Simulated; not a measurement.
# Li4S8H2, PBEsol: a self-consistent calculation at fixed positions

Program: an electronic-structure code (development build), plane waves with its own PAW datasets. The cell is a known structure type with other elements put in, at an estimated volume. It was generated, and needn't be a real material.

## Input

Lengths are in Å, energies in eV and positions fractional. Keys for the starting density, mixing and convergence are left out.

```yaml
crystal:
  lattice:
    - [5.735112, 3.501164, 0.0]
    - [5.735112, -3.501164, 0.0]
    - [0.05945, 0.0, -5.872994]
  atoms:
    - { symbol: Li, position: [0.652, 0.946, 0.754] }
    - { symbol: Li, position: [0.054, 0.348, 0.746] }
    - { symbol: Li, position: [0.348, 0.054, 0.246] }
    - { symbol: Li, position: [0.946, 0.652, 0.254] }
    - { symbol: S, position: [0.2683, 0.9843, 0.8779] }
    - { symbol: S, position: [0.0157, 0.7317, 0.6221] }
    - { symbol: S, position: [0.7317, 0.0157, 0.1221] }
    - { symbol: S, position: [0.9843, 0.2683, 0.3779] }
    - { symbol: H, position: [0.32837, 0.67163, 0.75] }
    - { symbol: H, position: [0.67163, 0.32837, 0.25] }
    - { symbol: S, position: [0.4929, 0.2925, 0.5585] }
    - { symbol: S, position: [0.7075, 0.5071, 0.9415] }
    - { symbol: S, position: [0.5071, 0.7075, 0.4415] }
    - { symbol: S, position: [0.2925, 0.4929, 0.0585] }
kpoints:
  mp_grid: { grid: [3, 3, 3], shift: [0.0, 0.0, 0.5] }
magnetization:
  spin_polarized: false
scf:
  occupations: { method: cold, width: 0.0768 }
  lower_state_search: "off"
hamiltonian:
  pseudopotentials: { kind: paw }
  xc: pbesol
basis:
  ecutwfc: 420
```

## Result

- Free energy: -7917.4848 eV per cell, -565.5346 eV per atom (its zero depends on the PAW datasets)
- Energy extrapolated to zero smearing: -7917.4846 eV per cell
- Valence electrons: 62
- k-points at the start of the run: 10
- Spin: not polarised

Electrons near each atom are the smooth valence density's integral over a sphere (radii in Å: Li 1.40, S 1.32, H 0.66). The spheres may overlap, only waves up to 11 Å⁻¹ are summed, and the values aren't ionic charges.

| Atom | Electrons |
|---|---|
| Li 1 | 3.02 |
| Li 2 | 3.02 |
| Li 3 | 3.02 |
| Li 4 | 3.02 |
| S 5 | 5.00 |
| S 6 | 5.00 |
| S 7 | 5.00 |
| S 8 | 5.00 |
| H 9 | 0.41 |
| H 10 | 0.41 |
| S 11 | 4.88 |
| S 12 | 4.88 |
| S 13 | 4.88 |
| S 14 | 4.88 |

Long-wave Fourier components of the smooth valence density, as its integral over the cell times exp(-iG·r), in electrons:

| h k l | d, Å | Re | Im |
|---|---|---|---|
| 0 1 0 | 5.977 | -2.51 | 0.00 |
| 1 0 0 | 5.977 | -2.51 | 0.00 |
| 1 1 0 | 5.735 | -2.58 | 0.00 |
| 0 1 1 | 4.200 | -1.19 | 0.00 |
| 1 0 1 | 4.200 | 1.19 | 0.00 |
| 0 1 -1 | 4.178 | 3.53 | 0.00 |
| 1 0 -1 | 4.178 | -3.53 | 0.00 |
| 1 -1 0 | 3.501 | -1.76 | 0.00 |
| 1 2 0 | 3.356 | -5.56 | 0.00 |
| 2 1 0 | 3.356 | -5.56 | 0.00 |
| 1 -1 1 | 3.007 | 2.47 | 0.00 |
| 1 -1 -1 | 3.007 | -2.47 | 0.00 |
| 0 2 0 | 2.988 | 1.71 | 0.00 |
| 2 0 0 | 2.988 | 1.71 | 0.00 |

This state isn't known to be the ground state.
